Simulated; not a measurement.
# As2I2Na2, HSE06: a self-consistent calculation at fixed positions

Program: an electronic-structure code (development build), plane waves with its own PAW datasets. The cell is a known structure type with other elements put in, at an estimated volume. It was generated, and needn't be a real material.

## Input

Lengths are in Å, energies in eV and positions fractional. Keys for the starting density, mixing and convergence are left out.

```yaml
crystal:
  lattice:
    - [4.819805, 0.0, 0.0]
    - [0.0, 4.819805, 0.0]
    - [0.0, 0.0, 8.109786]
  atoms:
    - { symbol: As, position: [0.0, 0.5, 0.213] }
    - { symbol: As, position: [0.5, 0.0, 0.787] }
    - { symbol: I, position: [0.0, 0.0, 0.0] }
    - { symbol: I, position: [0.5, 0.5, 0.0] }
    - { symbol: Na, position: [0.0, 0.5, 0.64] }
    - { symbol: Na, position: [0.5, 0.0, 0.36] }
kpoints:
  mp_grid: { grid: [2, 2, 1], shift: [0, 0, 0] }
magnetization:
  spin_polarized: false
scf:
  occupations: { method: fermi_dirac }
hamiltonian:
  pseudopotentials: { kind: paw }
  xc: hse06
basis:
  ecutwfc: 420
```

## Result

The hybrid ran on the mesh above. Its free energy and density were then corrected to a 4×4×3 mesh, by adding the change that a PBE run showed between the two meshes.

- Free energy: -27719.3795 eV per cell, -4619.8966 eV per atom (its zero depends on the PAW datasets)
- Valence electrons: 82
- k-points at the start of the run: 3
- Spin: not polarised

Electrons near each atom are the smooth valence density's integral over a sphere (radii in Å: As 1.40, I 1.40, Na 1.40). The spheres may overlap, only waves up to 11 Å⁻¹ are summed, and the values aren't ionic charges.

| Atom | Electrons |
|---|---|
| As 1 | 13.69 |
| As 2 | 13.69 |
| I 3 | 15.06 |
| I 4 | 15.06 |
| Na 5 | 8.14 |
| Na 6 | 8.14 |

Long-wave Fourier components of the smooth valence density, as its integral over the cell times exp(-iG·r), in electrons:

| h k l | d, Å | Re | Im |
|---|---|---|---|
| 0 0 1 | 8.110 | 27.0 | 0.00 |
| 0 1 1 | 4.143 | 0.00 | 11.7 |
| 0 1 -1 | 4.143 | 0.00 | -11.7 |
| 1 0 1 | 4.143 | 0.00 | -11.7 |
| 1 0 -1 | 4.143 | 0.00 | 11.7 |
| 0 0 2 | 4.055 | 1.26 | 0.00 |
| 1 1 0 | 3.408 | -13.2 | 0.00 |
| 1 -1 0 | 3.408 | -13.2 | 0.00 |
| 1 1 1 | 3.142 | 24.8 | 0.00 |
| 1 1 -1 | 3.142 | 24.8 | 0.00 |
| 1 -1 1 | 3.142 | 24.8 | 0.00 |
| 1 -1 -1 | 3.142 | 24.8 | 0.00 |
| 0 1 2 | 3.103 | 0.00 | 22.3 |
| 0 1 -2 | 3.103 | 0.00 | -22.3 |

This state isn't known to be the ground state.
